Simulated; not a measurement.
# O2Br3Ge7, PBE with spin-orbit coupling: a self-consistent calculation at fixed positions

Program: an electronic-structure code (development build), plane waves with its own PAW datasets. The cell is a known structure type with other elements put in, then strained and with its atoms displaced. It was generated, and needn't be a real material.

## Input

Lengths are in Å, energies in eV and positions fractional. Keys for the starting density, mixing and convergence are left out.

```yaml
crystal:
  lattice:
    - [0.028921, 4.160722, -0.056725]
    - [4.294856, 0.028921, 0.050824]
    - [2.02579, 2.246721, -11.447461]
  atoms:
    - { symbol: O, position: [0.059496, 0.118336, 0.822317] }
    - { symbol: O, position: [0.939399, 0.85813, 0.197852] }
    - { symbol: Br, position: [0.315568, 0.332254, 0.37796] }
    - { symbol: Br, position: [0.691379, 0.663837, 0.632098] }
    - { symbol: Ge, position: [0.615092, 0.13686, 0.80955] }
    - { symbol: Ge, position: [0.092874, 0.605081, 0.80934] }
    - { symbol: Ge, position: [0.3958, 0.948632, 0.173863] }
    - { symbol: Ge, position: [0.942593, 0.435195, 0.184874] }
    - { symbol: Ge, position: [0.01031, 0.002832, 0.987606] }
    - { symbol: Br, position: [0.556497, 0.485222, 0.964792] }
    - { symbol: Ge, position: [0.152701, 0.129151, 0.622537] }
    - { symbol: Ge, position: [0.786685, 0.795167, 0.373232] }
kpoints:
  mp_grid: { grid: [5, 4, 2], shift: [0.5, 0.0, 0.0] }
magnetization:
  noncollinear: true
  spin_orbit: true
scf:
  occupations: { method: fermi_dirac }
hamiltonian:
  pseudopotentials: { kind: paw_fr }
  xc: pbe
basis:
  ecutwfc: 420
```

## Result

- Free energy: -39540.4017 eV per cell, -3295.0335 eV per atom (its zero depends on the PAW datasets)
- Energy extrapolated to zero smearing: -39540.2941 eV per cell
- Valence electrons: 131
- k-points at the start of the run: 22
- Spin: spinor wavefunctions, with every site's spin moment under 0.01 μB

Electrons near each atom are the smooth valence density's integral over a sphere (radii in Å: O 0.95, Br 1.40, Ge 1.40). The spheres may overlap, only waves up to 11 Å⁻¹ are summed, and the values aren't ionic charges.

| Atom | Electrons |
|---|---|
| O 1 | 5.82 |
| O 2 | 5.81 |
| Br 3 | 6.06 |
| Br 4 | 6.08 |
| Ge 5 | 13.27 |
| Ge 6 | 12.98 |
| Ge 7 | 13.03 |
| Ge 8 | 13.14 |
| Ge 9 | 13.07 |
| Br 10 | 6.22 |
| Ge 11 | 12.65 |
| Ge 12 | 12.74 |

Long-wave Fourier components of the smooth valence density, as its integral over the cell times exp(-iG·r), in electrons:

| h k l | d, Å | Re | Im |
|---|---|---|---|
| 0 0 1 | 11.439 | 17.5 | 2.99 |
| 0 0 2 | 5.720 | -24.4 | 2.81 |
| 0 1 0 | 4.238 | 19.1 | -0.08 |
| 0 1 1 | 4.202 | 20.6 | -1.22 |
| 1 0 1 | 4.112 | 15.0 | 0.12 |
| 1 0 0 | 4.073 | 24.5 | 0.96 |
| 0 0 3 | 3.813 | -14.6 | 2.33 |
| 0 1 -1 | 3.780 | -9.91 | -4.67 |
| 0 1 2 | 3.704 | -0.87 | -5.67 |
| 1 0 2 | 3.694 | -14.7 | -3.17 |
| 1 0 -1 | 3.611 | -1.26 | -3.12 |
| 0 1 -2 | 3.169 | 10.7 | 4.70 |
| 1 0 3 | 3.120 | 9.03 | 10.5 |
| 0 1 3 | 3.094 | 12.6 | 7.31 |

This state isn't known to be the ground state.
